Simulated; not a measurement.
# O6La2Co2, LDA with spin-orbit coupling: a self-consistent calculation at fixed positions

Program: an electronic-structure code (development build), plane waves with its own PAW datasets. The cell is strained, with displaced atoms. It was generated, and needn't be a real material.

## Input

Lengths are in Å, energies in eV and positions fractional. Keys for the starting density, mixing and convergence are left out.

```yaml
crystal:
  lattice:
    - [2.645303, 2.749688, 3.888406]
    - [2.655882, -2.759474, 3.888134]
    - [5.439469, -0.010442, 0.003114]
  atoms:
    - { symbol: O, position: [0.622002, 0.344497, 0.281024] }
    - { symbol: O, position: [0.295443, 0.689663, 0.732685] }
    - { symbol: La, position: [0.236898, 0.738174, 0.267961] }
    - { symbol: La, position: [0.75611, 0.253426, 0.735736] }
    - { symbol: O, position: [0.27187, 0.181753, 0.796752] }
    - { symbol: O, position: [0.833963, 0.720672, 0.707231] }
    - { symbol: O, position: [0.751097, 0.804926, 0.185383] }
    - { symbol: O, position: [0.173797, 0.265949, 0.293561] }
    - { symbol: Co, position: [0.50961, 0.010011, 0.507941] }
    - { symbol: Co, position: [0.003749, 0.497165, 0.026687] }
kpoints:
  mp_grid: { grid: [4, 4, 4], shift: [0.5, 0.0, 0.5] }
magnetization:
  noncollinear: true
  spin_orbit: true
scf:
  occupations: { method: cold, width: 0.0362 }
hamiltonian:
  pseudopotentials: { kind: paw_fr }
  xc: lda
basis:
  ecutwfc: 420
```

## Result

- Free energy: -25626.6473 eV per cell, -2562.6647 eV per atom (its zero depends on the PAW datasets)
- Energy extrapolated to zero smearing: -25626.6476 eV per cell
- Valence electrons: 92
- k-points at the start of the run: 32
- Spin: spinor wavefunctions, with every site's spin moment under 0.01 μB

Electrons near each atom are the smooth valence density's integral over a sphere (radii in Å: O 0.95, La 1.40, Co 1.39). The spheres may overlap, only waves up to 11 Å⁻¹ are summed, and the values aren't ionic charges.

| Atom | Electrons |
|---|---|
| O 1 | 5.69 |
| O 2 | 5.61 |
| La 3 | 8.34 |
| La 4 | 8.17 |
| O 5 | 5.65 |
| O 6 | 5.64 |
| O 7 | 5.64 |
| O 8 | 5.73 |
| Co 9 | 17.45 |
| Co 10 | 17.97 |

Long-wave Fourier components of the smooth valence density, as its integral over the cell times exp(-iG·r), in electrons:

| h k l | d, Å | Re | Im |
|---|---|---|---|
| 1 0 0 | 4.495 | -0.08 | -1.00 |
| 0 1 0 | 4.495 | -3.09 | -0.47 |
| 0 0 1 | 4.493 | -2.38 | -1.39 |
| 1 1 1 | 4.421 | -2.14 | -0.17 |
| 1 1 0 | 3.887 | -25.3 | 4.01 |
| 0 1 1 | 3.878 | -23.1 | 5.64 |
| 1 0 1 | 3.863 | 24.4 | -2.15 |
| 1 0 -1 | 2.762 | 22.4 | 0.82 |
| 0 1 -1 | 2.757 | -20.4 | -2.35 |
| 1 -1 0 | 2.755 | -20.5 | -2.39 |
| 1 2 1 | 2.728 | 23.5 | -4.25 |
| 2 1 1 | 2.723 | -24.2 | 7.73 |
| 1 1 2 | 2.719 | -21.5 | 6.63 |
| 1 1 -1 | 2.355 | -2.61 | -2.43 |

A later search on this cell and these settings reached a lower state, so the state above isn't the ground state.
